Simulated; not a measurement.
# HgTb, PBE: a self-consistent calculation at fixed positions

Program: an electronic-structure code (development build), plane waves with its own PAW datasets. The cell matches entry 1523866 of the Crystallography Open Database, at 1.034 times its volume per atom.

## Input

Lengths are in Å, energies in eV and positions fractional. Keys for the starting density, mixing and convergence are left out.

```yaml
crystal:
  lattice:
    - [3.731064, 0.0, 0.0]
    - [0.0, 3.731064, 0.0]
    - [0.0, 0.0, 3.731064]
  atoms:
    - { symbol: Hg, position: [0.0, 0.0, 0.0] }
    - { symbol: Tb, position: [0.5, 0.5, 0.5] }
kpoints:
  mp_grid: { grid: [5, 5, 5], shift: [0.0, 0.0, 0.0] }
magnetization:
  spin_polarized: false
scf:
  occupations: { method: fermi_dirac }
  lower_state_search: "off"
hamiltonian:
  pseudopotentials: { kind: paw }
  xc: pbe
basis:
  ecutwfc: 420
```

## Result

- Free energy: -23753.3746 eV per cell, -11876.6873 eV per atom (its zero depends on the PAW datasets)
- Energy extrapolated to zero smearing: -23752.9640 eV per cell
- Valence electrons: 39
- k-points at the start of the run: 10
- Spin: not polarised

Electrons near each atom are the smooth valence density's integral over a sphere (radii in Å: Hg 1.40, Tb 1.40). The spheres may overlap, only waves up to 11 Å⁻¹ are summed, and the values aren't ionic charges.

| Atom | Electrons |
|---|---|
| Hg 1 | 18.68 |
| Tb 2 | 16.86 |

Long-wave Fourier components of the smooth valence density, as its integral over the cell times exp(-iG·r), in electrons:

| h k l | d, Å | Re | Im |
|---|---|---|---|
| 0 0 1 | 3.731 | 1.17 | 0.00 |
| 0 1 0 | 3.731 | 1.17 | 0.00 |
| 1 0 0 | 3.731 | 1.17 | 0.00 |
| 0 1 1 | 2.638 | 21.6 | 0.00 |
| 0 1 -1 | 2.638 | 21.6 | 0.00 |
| 1 0 1 | 2.638 | 21.6 | 0.00 |
| 1 0 -1 | 2.638 | 21.6 | 0.00 |
| 1 1 0 | 2.638 | 21.6 | 0.00 |
| 1 -1 0 | 2.638 | 21.6 | 0.00 |
| 1 1 1 | 2.154 | -0.04 | 0.00 |
| 1 1 -1 | 2.154 | -0.04 | 0.00 |
| 1 -1 1 | 2.154 | -0.04 | 0.00 |
| 1 -1 -1 | 2.154 | -0.04 | 0.00 |
| 0 0 2 | 1.865 | 13.9 | 0.00 |

This state isn't known to be the ground state.
